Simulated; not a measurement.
# Ba2Te2, HSE06: a self-consistent calculation at fixed positions

Program: an electronic-structure code (development build), plane waves with its own PAW datasets. The cell is strained, with displaced atoms. It was generated, and needn't be a real material.

## Input

Lengths are in Å, energies in eV and positions fractional. Keys for the starting density, mixing and convergence are left out.

```yaml
crystal:
  lattice:
    - [-3.567111, 7.0879, 3.537443]
    - [3.538697, -0.002302, 3.513633]
    - [3.5427, 3.534897, -0.006305]
  atoms:
    - { symbol: Ba, position: [0.018104, 0.033915, 0.015025] }
    - { symbol: Ba, position: [0.473959, 0.513328, 0.988998] }
    - { symbol: Te, position: [0.277375, 0.744101, 0.496268] }
    - { symbol: Te, position: [0.715351, 0.185413, 0.570879] }
kpoints:
  mp_grid: { grid: [1, 3, 3], shift: [0, 0, 0] }
magnetization:
  spin_polarized: false
scf:
  occupations: { method: fermi_dirac }
hamiltonian:
  pseudopotentials: { kind: paw }
  xc: hse06
basis:
  ecutwfc: 420
```

## Result

The hybrid ran on the mesh above. Its free energy and density were then corrected to a 3×4×5 mesh, by adding the change that a PBE run showed between the two meshes.

- Free energy: -25884.8286 eV per cell, -6471.2072 eV per atom (its zero depends on the PAW datasets)
- Valence electrons: 52
- k-points at the start of the run: 5
- Spin: not polarised

Electrons near each atom are the smooth valence density's integral over a sphere (radii in Å: Ba 1.40, Te 1.40). The spheres may overlap, only waves up to 11 Å⁻¹ are summed, and the values aren't ionic charges.

| Atom | Electrons |
|---|---|
| Ba 1 | 7.30 |
| Ba 2 | 7.38 |
| Te 3 | 14.26 |
| Te 4 | 14.17 |

Long-wave Fourier components of the smooth valence density, as its integral over the cell times exp(-iG·r), in electrons:

| h k l | d, Å | Re | Im |
|---|---|---|---|
| 1 0 0 | 8.194 | -5.79 | -2.34 |
| 0 1 1 | 4.266 | 0.91 | -1.59 |
| 1 0 1 | 4.265 | -0.96 | -2.21 |
| 0 1 0 | 4.247 | 4.20 | 0.30 |
| 2 0 0 | 4.097 | -11.9 | -0.49 |
| 0 0 1 | 4.085 | -12.1 | 4.72 |
| 1 -1 0 | 4.079 | -12.9 | 6.51 |
| 1 1 1 | 4.075 | -13.4 | -2.16 |
| 1 -1 -1 | 3.548 | 29.8 | 1.89 |
| 2 0 1 | 3.540 | 29.3 | -3.21 |
| 1 1 0 | 3.523 | 28.0 | 3.81 |
| 2 -1 0 | 3.252 | 4.32 | -2.33 |
| 1 0 -1 | 3.250 | 8.09 | 1.51 |
| 2 1 1 | 3.240 | 6.27 | -2.82 |

This state isn't known to be the ground state.
